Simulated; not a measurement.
# Fe2Al4O8, a composed functional: a self-consistent calculation at fixed positions

Program: an electronic-structure code (development build), plane waves with its own PAW datasets. The cell is strained, with displaced atoms. It was generated, and needn't be a real material.

## Input

Lengths are in Å, energies in eV and positions fractional. Keys for the starting density, mixing and convergence are left out.

```yaml
crystal:
  lattice:
    - [0.072232, 4.071925, 3.9916]
    - [3.993966, 0.053885, 4.009947]
    - [4.129506, 4.225812, -0.081654]
  atoms:
    - { symbol: Fe, position: [0.134949, 0.118827, 0.129737] }
    - { symbol: Fe, position: [0.865459, 0.888421, 0.881683] }
    - { symbol: Al, position: [0.511334, 0.496981, 0.485703] }
    - { symbol: Al, position: [0.989129, 0.522145, 0.488672] }
    - { symbol: Al, position: [0.500077, 0.487785, 0.005693] }
    - { symbol: Al, position: [0.511454, 0.002347, 0.498302] }
    - { symbol: O, position: [0.267, 0.269159, 0.263001] }
    - { symbol: O, position: [0.283188, 0.726902, 0.74654] }
    - { symbol: O, position: [0.262868, 0.271292, 0.708488] }
    - { symbol: O, position: [0.748479, 0.291701, 0.732405] }
    - { symbol: O, position: [0.711663, 0.267807, 0.248231] }
    - { symbol: O, position: [0.743473, 0.733842, 0.738641] }
    - { symbol: O, position: [0.273129, 0.690299, 0.265147] }
    - { symbol: O, position: [0.727661, 0.7373, 0.293842] }
kpoints:
  mp_grid: { grid: [4, 4, 4], shift: [0.0, 0.5, 0.0] }
magnetization:
  spin_polarized: false
scf:
  occupations: { method: methfessel_paxton, width: 0.0897 }
  lower_state_search: "off"
hamiltonian:
  pseudopotentials: { kind: paw }
  xc: { exchange: r2scan, correlation: pbe }
basis:
  ecutwfc: 500
```

## Result

- Free energy: -15693.0642 eV per cell, -1120.9332 eV per atom (its zero depends on the PAW datasets)
- Energy extrapolated to zero smearing: -15693.0642 eV per cell
- Valence electrons: 92
- k-points at the start of the run: 32
- Spin: not polarised

Electrons near each atom are the smooth valence density's integral over a sphere (radii in Å: Fe 1.40, Al 1.40, O 0.95). The spheres may overlap, only waves up to 11 Å⁻¹ are summed, and the values aren't ionic charges.

| Atom | Electrons |
|---|---|
| Fe 1 | 15.81 |
| Fe 2 | 16.05 |
| Al 3 | 3.72 |
| Al 4 | 3.91 |
| Al 5 | 3.88 |
| Al 6 | 3.53 |
| O 7 | 5.93 |
| O 8 | 5.85 |
| O 9 | 5.85 |
| O 10 | 5.91 |
| O 11 | 5.94 |
| O 12 | 5.88 |
| O 13 | 5.94 |
| O 14 | 5.95 |

Long-wave Fourier components of the smooth valence density, as its integral over the cell times exp(-iG·r), in electrons:

| h k l | d, Å | Re | Im |
|---|---|---|---|
| 0 0 1 | 4.833 | 11.6 | -0.85 |
| 1 1 1 | 4.705 | -10.4 | 0.89 |
| 0 1 0 | 4.623 | 10.4 | -0.58 |
| 1 0 0 | 4.597 | 10.0 | 0.16 |
| 1 0 1 | 4.117 | -1.51 | 1.49 |
| 1 1 0 | 4.040 | 0.16 | 0.84 |
| 0 1 1 | 4.021 | 1.61 | 0.03 |
| 1 1 2 | 2.953 | -23.3 | 0.83 |
| 0 1 -1 | 2.919 | 23.7 | -0.20 |
| 1 0 -1 | 2.872 | 23.0 | -0.70 |
| 2 1 1 | 2.850 | -23.0 | 1.64 |
| 1 2 1 | 2.829 | -23.4 | 1.34 |
| 1 -1 0 | 2.807 | 23.1 | 1.61 |
| 1 0 2 | 2.529 | -13.0 | 0.88 |

This state isn't known to be the ground state.
